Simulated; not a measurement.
# CsAg4N3, PBE: a self-consistent calculation at fixed positions

Program: an electronic-structure code (development build), plane waves with its own PAW datasets. The cell is a known structure type with other elements put in, at an estimated volume. It was generated, and needn't be a real material.

## Input

Lengths are in Å, energies in eV and positions fractional. Keys for the starting density, mixing and convergence are left out.

```yaml
crystal:
  lattice:
    - [4.076516, 0.0, 0.0]
    - [0.0, 4.076516, 0.0]
    - [0.0, 0.0, 9.774033]
  atoms:
    - { symbol: Cs, position: [0.0, 0.0, 0.5] }
    - { symbol: Ag, position: [0.0, 0.5, 0.16323] }
    - { symbol: Ag, position: [0.5, 0.0, 0.16323] }
    - { symbol: Ag, position: [0.0, 0.5, 0.83677] }
    - { symbol: Ag, position: [0.5, 0.0, 0.83677] }
    - { symbol: "N", position: [0.5, 0.5, 0.3015] }
    - { symbol: "N", position: [0.5, 0.5, 0.6985] }
    - { symbol: "N", position: [0.0, 0.0, 0.0] }
kpoints:
  mp_grid: { grid: [5, 5, 2], shift: [0.0, 0.0, 0.5] }
magnetization:
  spin_polarized: false
scf:
  occupations: { method: gaussian, width: 0.1283 }
  lower_state_search: "off"
hamiltonian:
  pseudopotentials: { kind: paw }
  xc: pbe
basis:
  ecutwfc: 420
```

## Result

- Free energy: -37174.8943 eV per cell, -4646.8618 eV per atom (its zero depends on the PAW datasets)
- Energy extrapolated to zero smearing: -37174.8503 eV per cell
- Valence electrons: 100
- k-points at the start of the run: 6
- Spin: not polarised

Electrons near each atom are the smooth valence density's integral over a sphere (radii in Å: Cs 1.40, Ag 1.40, N 1.02). The spheres may overlap, only waves up to 11 Å⁻¹ are summed, and the values aren't ionic charges.

| Atom | Electrons |
|---|---|
| Cs 1 | 6.69 |
| Ag 2 | 17.93 |
| Ag 3 | 17.93 |
| Ag 4 | 17.93 |
| Ag 5 | 17.93 |
| N 6 | 4.36 |
| N 7 | 4.36 |
| N 8 | 4.34 |

Long-wave Fourier components of the smooth valence density, as its integral over the cell times exp(-iG·r), in electrons:

| h k l | d, Å | Re | Im |
|---|---|---|---|
| 0 0 1 | 9.774 | 31.5 | 0.00 |
| 0 0 2 | 4.887 | -26.6 | 0.00 |
| 0 1 0 | 4.077 | 0.64 | 0.00 |
| 1 0 0 | 4.077 | 0.64 | 0.00 |
| 0 1 1 | 3.762 | 2.08 | 0.00 |
| 0 1 -1 | 3.762 | 2.08 | 0.00 |
| 1 0 1 | 3.762 | 2.08 | 0.00 |
| 1 0 -1 | 3.762 | 2.08 | 0.00 |
| 0 0 3 | 3.258 | -47.2 | 0.00 |
| 0 1 2 | 3.130 | 12.1 | 0.00 |
| 0 1 -2 | 3.130 | 12.1 | 0.00 |
| 1 0 2 | 3.130 | 12.1 | 0.00 |
| 1 0 -2 | 3.130 | 12.1 | 0.00 |
| 1 1 0 | 2.882 | -36.6 | 0.00 |

This state isn't known to be the ground state.
